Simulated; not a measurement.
# C2AsN2H7, r2SCAN: a self-consistent calculation at fixed positions

Program: an electronic-structure code (development build), plane waves with its own PAW datasets. The system is an isolated atom, molecule or cluster in a periodic box.

## Input

Lengths are in Å, energies in eV and positions fractional. Keys for the starting density, mixing and convergence are left out.

```yaml
crystal:
  lattice:
    - [12.358687, 0.0, 0.0]
    - [0.0, 15.3005, 0.0]
    - [0.0, 0.0, 14.514824]
  atoms:
    - { symbol: C, position: [0.481506942, 0.611092161, 0.494624882] }
    - { symbol: As, position: [0.422402408, 0.492370982, 0.504918082] }
    - { symbol: "N", position: [0.48949729, 0.437811306, 0.401263395] }
    - { symbol: C, position: [0.513167761, 0.454696437, 0.601280252] }
    - { symbol: "N", position: [0.492320885, 0.375793804, 0.640344289] }
    - { symbol: H, position: [0.435333035, 0.658812512, 0.537011381] }
    - { symbol: H, position: [0.558914921, 0.608337714, 0.509967217] }
    - { symbol: H, position: [0.477107556, 0.632972945, 0.42345204] }
    - { symbol: H, position: [0.429971094, 0.421385277, 0.359655711] }
    - { symbol: H, position: [0.521811742, 0.486355244, 0.370591194] }
    - { symbol: H, position: [0.577597592, 0.493457122, 0.625919992] }
    - { symbol: H, position: [0.42829143, 0.341187488, 0.61759927] }
kpoints:
  mp_grid: { grid: [1, 1, 1], shift: [0.0, 0.0, 0.0] }
magnetization:
  spin_polarized: false
scf:
  occupations: { method: fermi_dirac }
  lower_state_search: "off"
hamiltonian:
  pseudopotentials: { kind: paw }
  xc: r2scan
basis:
  ecutwfc: 500
```

## Result

- Free energy: -6248.0134 eV per cell, -520.6678 eV per atom (its zero depends on the PAW datasets)
- Energy extrapolated to zero smearing: -6248.0134 eV per cell
- Valence electrons: 40
- k-points at the start of the run: 1
- Spin: not polarised

Electrons near each atom are the smooth valence density's integral over a sphere (radii in Å: C 1.06, As 1.40, N 1.02, H 0.66). The spheres may overlap, only waves up to 11 Å⁻¹ are summed, and the values aren't ionic charges.

| Atom | Electrons |
|---|---|
| C 1 | 4.58 |
| As 2 | 14.71 |
| N 3 | 5.40 |
| C 4 | 4.49 |
| N 5 | 5.22 |
| H 6 | 0.84 |
| H 7 | 1.03 |
| H 8 | 0.88 |
| H 9 | 1.03 |
| H 10 | 1.10 |
| H 11 | 0.92 |
| H 12 | 0.98 |

Long-wave Fourier components of the smooth valence density, as its integral over the cell times exp(-iG·r), in electrons:

| h k l | d, Å | Re | Im |
|---|---|---|---|
| 0 1 0 | 15.300 | -34.8 | -4.06 |
| 0 0 1 | 14.515 | -34.3 | 3.40 |
| 1 0 0 | 12.359 | -36.6 | -7.84 |
| 0 1 1 | 10.530 | 32.8 | -0.41 |
| 0 1 -1 | 10.530 | 27.5 | 4.00 |
| 1 1 0 | 9.614 | 31.3 | 11.1 |
| 1 -1 0 | 9.614 | 32.1 | 3.36 |
| 1 0 1 | 9.410 | 31.0 | 4.39 |
| 1 0 -1 | 9.410 | 31.5 | 10.7 |
| 1 1 1 | 8.015 | -29.3 | -6.77 |
| 1 1 -1 | 8.015 | -24.9 | -10.7 |
| 1 -1 1 | 8.015 | -24.8 | -3.23 |
| 1 -1 -1 | 8.015 | -30.5 | -7.41 |
| 0 2 0 | 7.650 | 22.5 | 7.10 |

This state isn't known to be the ground state.
